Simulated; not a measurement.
# Ba2ZrO6Bi, PBE: a self-consistent calculation at fixed positions

Program: an electronic-structure code (development build), plane waves with its own PAW datasets. The cell is a known structure type with other elements put in, then strained and with its atoms displaced. It was generated, and needn't be a real material.

## Input

Lengths are in Å, energies in eV and positions fractional. Keys for the starting density, mixing and convergence are left out.

```yaml
crystal:
  lattice:
    - [-0.221977, 4.119514, 4.162282]
    - [3.99977, -0.241929, 4.182234]
    - [3.86147, 4.001166, -0.103628]
  atoms:
    - { symbol: Ba, position: [0.241628, 0.263745, 0.26819] }
    - { symbol: Ba, position: [0.723074, 0.783124, 0.745351] }
    - { symbol: Zr, position: [0.539639, 0.511257, 0.468803] }
    - { symbol: O, position: [0.738669, 0.211283, 0.251548] }
    - { symbol: O, position: [0.252853, 0.788851, 0.230392] }
    - { symbol: O, position: [0.271341, 0.692392, 0.73645] }
    - { symbol: O, position: [0.731146, 0.25617, 0.735681] }
    - { symbol: O, position: [0.242978, 0.230992, 0.763388] }
    - { symbol: O, position: [0.738816, 0.759753, 0.216193] }
    - { symbol: Bi, position: [0.98264, 0.00732, 0.029663] }
kpoints:
  mp_grid: { grid: [4, 4, 4], shift: [0.0, 0.5, 0.0] }
magnetization:
  spin_polarized: false
scf:
  occupations: { method: fermi_dirac }
  lower_state_search: "off"
hamiltonian:
  pseudopotentials: { kind: paw }
  xc: pbe
basis:
  ecutwfc: 420
```

## Result

- Free energy: -31889.2106 eV per cell, -3188.9211 eV per atom (its zero depends on the PAW datasets)
- Energy extrapolated to zero smearing: -31889.1683 eV per cell
- Valence electrons: 83
- k-points at the start of the run: 32
- Spin: not polarised

Electrons near each atom are the smooth valence density's integral over a sphere (radii in Å: Ba 1.40, Zr 1.40, O 0.95, Bi 1.40). The spheres may overlap, only waves up to 11 Å⁻¹ are summed, and the values aren't ionic charges.

| Atom | Electrons |
|---|---|
| Ba 1 | 7.41 |
| Ba 2 | 7.43 |
| Zr 3 | 11.07 |
| O 4 | 5.99 |
| O 5 | 5.76 |
| O 6 | 5.75 |
| O 7 | 5.75 |
| O 8 | 5.69 |
| O 9 | 5.83 |
| Bi 10 | 13.91 |

Long-wave Fourier components of the smooth valence density, as its integral over the cell times exp(-iG·r), in electrons:

| h k l | d, Å | Re | Im |
|---|---|---|---|
| 0 1 0 | 4.940 | 4.80 | -0.32 |
| 1 0 0 | 4.913 | -0.07 | 3.12 |
| 0 0 1 | 4.719 | 2.83 | -3.36 |
| 1 1 1 | 4.566 | 0.75 | -0.46 |
| 1 1 0 | 4.222 | 16.9 | -0.48 |
| 1 0 1 | 4.168 | 17.8 | -2.29 |
| 0 1 1 | 4.029 | 18.1 | -2.17 |
| 1 -1 0 | 3.033 | 12.0 | 3.39 |
| 0 1 -1 | 3.013 | 11.5 | 3.75 |
| 1 0 -1 | 2.948 | 10.3 | 0.83 |
| 2 1 1 | 2.921 | 10.6 | -1.98 |
| 1 2 1 | 2.883 | 11.7 | -11.5 |
| 1 1 2 | 2.777 | 9.72 | -4.60 |
| 1 -1 1 | 2.590 | 1.54 | -0.15 |

This state isn't known to be the ground state.
